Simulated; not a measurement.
# O6PtK2H6, a composed functional: a self-consistent calculation at fixed positions

Program: an electronic-structure code (development build), plane waves with its own PAW datasets. The cell is a slab in vacuum. It was generated, and needn't be a real material.

## Input

Lengths are in Å, energies in eV and positions fractional. Keys for the starting density, mixing and convergence are left out.

```yaml
crystal:
  lattice:
    - [7.828661, 0.0, 0.0]
    - [2.449293, 5.600685, 0.0]
    - [0.0, 0.0, 19.71390522]
  atoms:
    - { symbol: O, position: [0.442232, 0.425674, 0.52591625] }
    - { symbol: O, position: [0.201453, 0.017531, 0.44513147] }
    - { symbol: O, position: [0.587953, 0.916813, 0.56883226] }
    - { symbol: O, position: [0.949052, 0.849172, 0.53483273] }
    - { symbol: O, position: [0.626643, 0.05515, 0.4335737] }
    - { symbol: O, position: [0.822246, 0.357043, 0.48999525] }
    - { symbol: Pt, position: [0.923361, 0.057108, 0.43787088] }
    - { symbol: K, position: [0.109122, 0.43866, 0.50120331] }
    - { symbol: K, position: [0.2933, 0.839879, 0.5625472] }
    - { symbol: H, position: [0.54292, 0.470986, 0.50955643] }
    - { symbol: H, position: [0.297214, 0.866086, 0.43116774] }
    - { symbol: H, position: [0.572916, 0.932004, 0.52138044] }
    - { symbol: H, position: [0.841787, 0.814918, 0.54915735] }
    - { symbol: H, position: [0.554214, 0.197602, 0.44459046] }
    - { symbol: H, position: [0.82768, 0.333927, 0.54102182] }
kpoints:
  mp_grid: { grid: [3, 3, 1], shift: [0.5, 0.5, 0.0] }
magnetization:
  spin_polarized: false
scf:
  occupations: { method: fermi_dirac, width: 0.0818 }
  lower_state_search: "off"
hamiltonian:
  pseudopotentials: { kind: paw }
  xc: { exchange: { rpw86: 0.17, b88: 0.83 }, correlation: pbesol }
efield:
  axis: 3
  dipole_correction: true
basis:
  ecutwfc: 420
```

## Result

- Free energy: -19194.8916 eV per cell, -1279.6594 eV per atom (its zero depends on the PAW datasets)
- Energy extrapolated to zero smearing: -19194.7660 eV per cell
- Valence electrons: 78
- k-points at the start of the run: 5
- Spin: not polarised

Electrons near each atom are the smooth valence density's integral over a sphere (radii in Å: O 0.95, Pt 1.40, K 1.40, H 0.66). The spheres may overlap, only waves up to 11 Å⁻¹ are summed, and the values aren't ionic charges.

| Atom | Electrons |
|---|---|
| O 1 | 5.70 |
| O 2 | 5.79 |
| O 3 | 5.69 |
| O 4 | 5.72 |
| O 5 | 5.79 |
| O 6 | 5.75 |
| Pt 7 | 16.72 |
| K 8 | 7.93 |
| K 9 | 7.93 |
| H 10 | 1.02 |
| H 11 | 1.05 |
| H 12 | 1.14 |
| H 13 | 1.01 |
| H 14 | 1.41 |
| H 15 | 0.94 |

Long-wave Fourier components of the smooth valence density, as the integral over the cell of the density times exp(-iG·r), in electrons:

| h k l | d, Å | Re | Im |
|---|---|---|---|
| 0 0 1 | 19.714 | -73.3 | -3.35 |
| 0 0 2 | 9.857 | 60.2 | 5.79 |
| 1 0 0 | 7.173 | 11.5 | 3.31 |
| 1 0 1 | 6.740 | -7.39 | -9.49 |
| 1 0 -1 | 6.740 | -14.9 | 3.64 |
| 0 0 3 | 6.571 | -41.8 | -6.72 |
| 1 0 2 | 5.800 | 3.58 | 13.6 |
| 1 0 -2 | 5.800 | 16.9 | -9.83 |
| 1 1 0 | 5.646 | 14.3 | 3.16 |
| 0 1 0 | 5.601 | 22.7 | -3.98 |
| 1 1 1 | 5.428 | -12.7 | -8.10 |
| 1 1 -1 | 5.428 | -13.7 | 1.93 |
| 0 1 1 | 5.388 | -27.3 | -1.92 |
| 0 1 -1 | 5.388 | -12.3 | 10.2 |

This state isn't known to be the ground state.
